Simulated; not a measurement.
# Ir3Co, a composed functional: a self-consistent calculation at fixed positions

Program: an electronic-structure code (development build), plane waves with its own PAW datasets. The cell is a known structure type with other elements put in, then strained and with its atoms displaced. It was generated, and needn't be a real material.

## Input

Lengths are in Å, energies in eV and positions fractional. Keys for the starting density, mixing and convergence are left out.

```yaml
crystal:
  lattice:
    - [3.833339, -0.024964, 0.01358]
    - [-0.024964, 3.752015, -0.029127]
    - [0.01358, -0.029127, 3.822762]
  atoms:
    - { symbol: Ir, position: [0.997292, 0.502181, 0.537597] }
    - { symbol: Ir, position: [0.413955, 0.093361, 0.584614] }
    - { symbol: Ir, position: [0.583067, 0.581093, 0.979564] }
    - { symbol: Co, position: [0.005308, 0.049902, 0.964551] }
kpoints:
  mp_grid: { grid: [5, 5, 5], shift: [0.0, 0.5, 0.0] }
magnetization:
  spin_polarized: false
scf:
  occupations: { method: fermi_dirac }
  lower_state_search: "off"
hamiltonian:
  pseudopotentials: { kind: paw }
  xc: { exchange: rpbe, correlation: lda }
basis:
  ecutwfc: 420
```

## Result

- Free energy: -41271.2202 eV per cell, -10317.8051 eV per atom (its zero depends on the PAW datasets)
- Energy extrapolated to zero smearing: -41271.1279 eV per cell
- Valence electrons: 68
- k-points at the start of the run: 63
- Spin: not polarised

Electrons near each atom are the smooth valence density's integral over a sphere (radii in Å: Ir 1.40, Co 1.39). The spheres may overlap, only waves up to 11 Å⁻¹ are summed, and the values aren't ionic charges.

| Atom | Electrons |
|---|---|
| Ir 1 | 16.60 |
| Ir 2 | 16.70 |
| Ir 3 | 16.43 |
| Co 4 | 17.55 |

Long-wave Fourier components of the smooth valence density, as its integral over the cell times exp(-iG·r), in electrons:

| h k l | d, Å | Re | Im |
|---|---|---|---|
| 1 0 0 | 3.833 | 5.26 | -0.45 |
| 0 0 1 | 3.822 | 3.53 | 13.6 |
| 0 1 0 | 3.751 | 0.83 | -4.93 |
| 1 0 1 | 2.716 | 3.69 | 7.76 |
| 1 -1 0 | 2.699 | 7.68 | -5.18 |
| 0 1 -1 | 2.698 | 2.92 | 1.68 |
| 1 0 -1 | 2.697 | 0.07 | 7.98 |
| 1 1 0 | 2.664 | -1.88 | -11.2 |
| 0 1 1 | 2.657 | 8.33 | 7.90 |
| 1 -1 1 | 2.221 | 28.2 | 8.25 |
| 1 1 -1 | 2.192 | 23.7 | -7.00 |
| 1 -1 -1 | 2.188 | 22.7 | 7.98 |
| 1 1 1 | 2.179 | 26.2 | -11.6 |
| 2 0 0 | 1.917 | 19.6 | -0.32 |

This state isn't known to be the ground state.
